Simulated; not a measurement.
# TlRhMn, a composed functional: a self-consistent calculation at fixed positions

Program: an electronic-structure code (development build), plane waves with its own PAW datasets. The cell is a known structure type with other elements put in, then strained and with its atoms displaced. It was generated, and needn't be a real material.

## Input

Lengths are in Å, energies in eV and positions fractional. Keys for the starting density, mixing and convergence are left out.

```yaml
crystal:
  lattice:
    - [-0.031842, 3.00597, 2.971798]
    - [3.129254, -0.149558, 3.089514]
    - [3.1226, 3.117032, -0.142904]
  atoms:
    - { symbol: Tl, position: [0.044582, 0.977923, 0.068258] }
    - { symbol: Rh, position: [0.209866, 0.303381, 0.245306] }
    - { symbol: Mn, position: [0.560799, 0.491297, 0.550705] }
kpoints:
  mp_grid: { grid: [5, 5, 5], shift: [0.0, 0.0, 0.5] }
magnetization:
  spin_polarized: false
scf:
  occupations: { method: fermi_dirac, width: 0.0269 }
  lower_state_search: "off"
hamiltonian:
  pseudopotentials: { kind: paw }
  xc: { exchange: r2scan, correlation: pbe }
basis:
  ecutwfc: 500
```

## Result

- Free energy: -21771.1511 eV per cell, -7257.0504 eV per atom (its zero depends on the PAW datasets)
- Energy extrapolated to zero smearing: -21771.1486 eV per cell
- Valence electrons: 45
- k-points at the start of the run: 63
- Spin: not polarised

Electrons near each atom are the smooth valence density's integral over a sphere (radii in Å: Tl 1.40, Rh 1.40, Mn 1.40). The spheres may overlap, only waves up to 11 Å⁻¹ are summed, and the values aren't ionic charges.

| Atom | Electrons |
|---|---|
| Tl 1 | 11.54 |
| Rh 2 | 16.51 |
| Mn 3 | 14.24 |

Long-wave Fourier components of the smooth valence density, as its integral over the cell times exp(-iG·r), in electrons:

| h k l | d, Å | Re | Im |
|---|---|---|---|
| 0 1 0 | 3.714 | -7.38 | -11.2 |
| 0 0 1 | 3.704 | -2.97 | -12.3 |
| 1 0 0 | 3.531 | 0.31 | -9.69 |
| 1 1 1 | 3.483 | -1.68 | 14.4 |
| 0 1 1 | 3.142 | 6.58 | -1.47 |
| 1 0 1 | 3.128 | 2.92 | -14.7 |
| 1 1 0 | 3.094 | 6.05 | -3.50 |
| 0 1 -1 | 2.298 | 19.6 | 2.83 |
| 1 -1 0 | 2.231 | 18.2 | -1.09 |
| 1 0 -1 | 2.214 | 20.4 | 1.86 |
| 1 1 2 | 2.203 | 14.8 | -10.8 |
| 1 2 1 | 2.195 | 18.0 | -9.36 |
| 2 1 1 | 2.113 | 13.9 | -8.51 |
| 1 -1 1 | 1.935 | 0.90 | -2.82 |

This state isn't known to be the ground state.
